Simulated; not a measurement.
# In4S4, PBEsol: a self-consistent calculation at fixed positions

Program: an electronic-structure code (development build), plane waves with its own PAW datasets. The cell is strained, with displaced atoms. It was generated, and needn't be a real material.

## Input

Lengths are in Å, energies in eV and positions fractional. Keys for the starting density, mixing and convergence are left out.

```yaml
crystal:
  lattice:
    - [4.509069, 0.002972, -0.052616]
    - [0.00712, 10.67898, -0.470013]
    - [-0.04667, -0.174013, 3.997676]
  atoms:
    - { symbol: In, position: [0.126682, 0.125506, 0.26574] }
    - { symbol: In, position: [0.878233, 0.887567, 0.757097] }
    - { symbol: In, position: [0.638586, 0.376223, 0.749608] }
    - { symbol: In, position: [0.373973, 0.625588, 0.260471] }
    - { symbol: S, position: [0.500815, 0.857562, 0.25695] }
    - { symbol: S, position: [0.500653, 0.141378, 0.76796] }
    - { symbol: S, position: [0.990054, 0.654864, 0.747878] }
    - { symbol: S, position: [0.001084, 0.350084, 0.240674] }
kpoints:
  mp_grid: { grid: [4, 2, 5], shift: [0.5, 0.0, 0.0] }
magnetization:
  spin_polarized: false
scf:
  occupations: { method: fermi_dirac, width: 0.0391 }
  lower_state_search: "off"
hamiltonian:
  pseudopotentials: { kind: paw }
  xc: pbesol
basis:
  ecutwfc: 420
```

## Result

- Free energy: -25643.5938 eV per cell, -3205.4492 eV per atom (its zero depends on the PAW datasets)
- Energy extrapolated to zero smearing: -25643.5867 eV per cell
- Valence electrons: 76
- k-points at the start of the run: 20
- Spin: not polarised

Electrons near each atom are the smooth valence density's integral over a sphere (radii in Å: In 1.40, S 1.32). The spheres may overlap, only waves up to 11 Å⁻¹ are summed, and the values aren't ionic charges.

| Atom | Electrons |
|---|---|
| In 1 | 11.39 |
| In 2 | 11.36 |
| In 3 | 11.36 |
| In 4 | 11.33 |
| S 5 | 5.24 |
| S 6 | 5.24 |
| S 7 | 5.23 |
| S 8 | 5.28 |

Long-wave Fourier components of the smooth valence density, as its integral over the cell times exp(-iG·r), in electrons:

| h k l | d, Å | Re | Im |
|---|---|---|---|
| 0 1 0 | 10.648 | 1.19 | -0.50 |
| 0 2 0 | 5.324 | -3.34 | -0.05 |
| 1 0 0 | 4.508 | 0.70 | 0.57 |
| 1 -1 0 | 4.152 | 8.87 | 0.36 |
| 1 1 0 | 4.151 | 10.0 | -0.94 |
| 0 0 1 | 3.985 | -0.64 | 0.04 |
| 0 1 -1 | 3.844 | -0.01 | -0.71 |
| 0 1 1 | 3.630 | 0.37 | 0.35 |
| 0 3 0 | 3.550 | 1.92 | 0.74 |
| 1 -2 0 | 3.441 | 23.9 | 0.35 |
| 1 2 0 | 3.440 | -23.8 | 1.66 |
| 0 2 -1 | 3.333 | 20.7 | 0.03 |
| 0 2 1 | 3.065 | -20.0 | 2.65 |
| 1 0 -1 | 3.021 | 21.9 | 0.50 |

This state isn't known to be the ground state.
